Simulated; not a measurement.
# AgZn, a composed functional: a self-consistent calculation at fixed positions

Program: an electronic-structure code (development build), plane waves with its own PAW datasets. The cell is a known structure type with other elements put in, at an estimated volume. It was generated, and needn't be a real material.

## Input

Lengths are in Å, energies in eV and positions fractional. Keys for the starting density, mixing and convergence are left out.

```yaml
crystal:
  lattice:
    - [3.198816, 0.0, 0.0]
    - [0.0, 3.198816, 0.0]
    - [0.0, 0.0, 3.198816]
  atoms:
    - { symbol: Ag, position: [0.0, 0.0, 0.0] }
    - { symbol: Zn, position: [0.5, 0.5, 0.5] }
kpoints:
  mp_grid: { grid: [6, 6, 6], shift: [0.0, 0.0, 0.0] }
magnetization:
  spin_polarized: false
scf:
  occupations: { method: methfessel_paxton, width: 0.0105 }
  lower_state_search: "off"
hamiltonian:
  pseudopotentials: { kind: paw }
  xc:
    exchange: { pbe: { weight: 1.0, kappa: 0.615, mu: 0.1732 } }
    correlation: { pbe: { weight: 1.0, beta: 0.0618 } }
basis:
  ecutwfc: 420
```

## Result

- Free energy: -10850.5252 eV per cell, -5425.2626 eV per atom (its zero depends on the PAW datasets)
- Energy extrapolated to zero smearing: -10850.5252 eV per cell
- Valence electrons: 31
- k-points at the start of the run: 20
- Spin: not polarised

Electrons near each atom are the smooth valence density's integral over a sphere (radii in Å: Ag 1.40, Zn 1.40). The spheres may overlap, only waves up to 11 Å⁻¹ are summed, and the values aren't ionic charges.

| Atom | Electrons |
|---|---|
| Ag 1 | 18.10 |
| Zn 2 | 11.21 |

Long-wave Fourier components of the smooth valence density, as its integral over the cell times exp(-iG·r), in electrons:

| h k l | d, Å | Re | Im |
|---|---|---|---|
| 0 0 1 | 3.199 | 4.48 | 0.00 |
| 0 1 0 | 3.199 | 4.48 | 0.00 |
| 1 0 0 | 3.199 | 4.48 | 0.00 |
| 0 1 1 | 2.262 | 16.7 | 0.00 |
| 0 1 -1 | 2.262 | 16.7 | 0.00 |
| 1 0 1 | 2.262 | 16.7 | 0.00 |
| 1 0 -1 | 2.262 | 16.7 | 0.00 |
| 1 1 0 | 2.262 | 16.7 | 0.00 |
| 1 -1 0 | 2.262 | 16.7 | 0.00 |
| 1 1 1 | 1.847 | 1.46 | 0.00 |
| 1 1 -1 | 1.847 | 1.46 | 0.00 |
| 1 -1 1 | 1.847 | 1.46 | 0.00 |
| 1 -1 -1 | 1.847 | 1.46 | 0.00 |
| 0 0 2 | 1.599 | 11.0 | 0.00 |

This state isn't known to be the ground state.
